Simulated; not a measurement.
# FeSe4, revPBE: a self-consistent calculation at fixed positions

Program: an electronic-structure code (development build), plane waves with its own PAW datasets. The cell is a crystal's, with a point defect. It was generated, and needn't be a real material.

## Input

Lengths are in Å, energies in eV and positions fractional. Keys for the starting density, mixing and convergence are left out.

```yaml
crystal:
  lattice:
    - [3.599803, -0.009044, 0.008129]
    - [-0.012548, 4.977089, -0.001188]
    - [0.013221, -0.001393, 5.868025]
  atoms:
    - { symbol: Fe, position: [0.952327, 0.010188, 0.966469] }
    - { symbol: Se, position: [0.955134, 0.258083, 0.38263] }
    - { symbol: Se, position: [0.469871, 0.297409, 0.846204] }
    - { symbol: Se, position: [0.00169, 0.769657, 0.648282] }
    - { symbol: Se, position: [0.483346, 0.73856, 0.140119] }
kpoints:
  mp_grid: { grid: [5, 4, 3], shift: [0.0, 0.5, 0.5] }
magnetization:
  spin_polarized: false
scf:
  occupations: { method: fermi_dirac }
  lower_state_search: "off"
hamiltonian:
  pseudopotentials: { kind: paw }
  xc: revpbe
basis:
  ecutwfc: 420
```

## Result

- Free energy: -26376.5828 eV per cell, -5275.3166 eV per atom (its zero depends on the PAW datasets)
- Energy extrapolated to zero smearing: -26376.5116 eV per cell
- Valence electrons: 80
- k-points at the start of the run: 30
- Spin: not polarised

Electrons near each atom are the smooth valence density's integral over a sphere (radii in Å: Fe 1.40, Se 1.40). The spheres may overlap, only waves up to 11 Å⁻¹ are summed, and the values aren't ionic charges.

| Atom | Electrons |
|---|---|
| Fe 1 | 15.98 |
| Se 2 | 14.67 |
| Se 3 | 14.90 |
| Se 4 | 14.84 |
| Se 5 | 14.82 |

Long-wave Fourier components of the smooth valence density, as its integral over the cell times exp(-iG·r), in electrons:

| h k l | d, Å | Re | Im |
|---|---|---|---|
| 0 0 1 | 5.868 | 12.3 | 5.59 |
| 0 1 0 | 4.977 | 9.97 | -0.43 |
| 0 1 -1 | 3.796 | 8.24 | 0.12 |
| 0 1 1 | 3.795 | 10.7 | 4.22 |
| 1 0 0 | 3.600 | 11.7 | 3.41 |
| 1 0 1 | 3.075 | -14.3 | 2.86 |
| 1 0 -1 | 3.062 | -18.7 | -4.32 |
| 0 0 2 | 2.934 | 2.48 | 4.58 |
| 1 -1 0 | 2.924 | 12.9 | 4.74 |
| 1 1 0 | 2.910 | 17.8 | 2.94 |
| 1 -1 1 | 2.621 | 41.7 | 13.1 |
| 1 -1 -1 | 2.613 | -14.3 | -5.24 |
| 1 1 1 | 2.610 | -21.0 | 4.32 |
| 1 1 -1 | 2.603 | 39.2 | 1.80 |

This state isn't known to be the ground state.
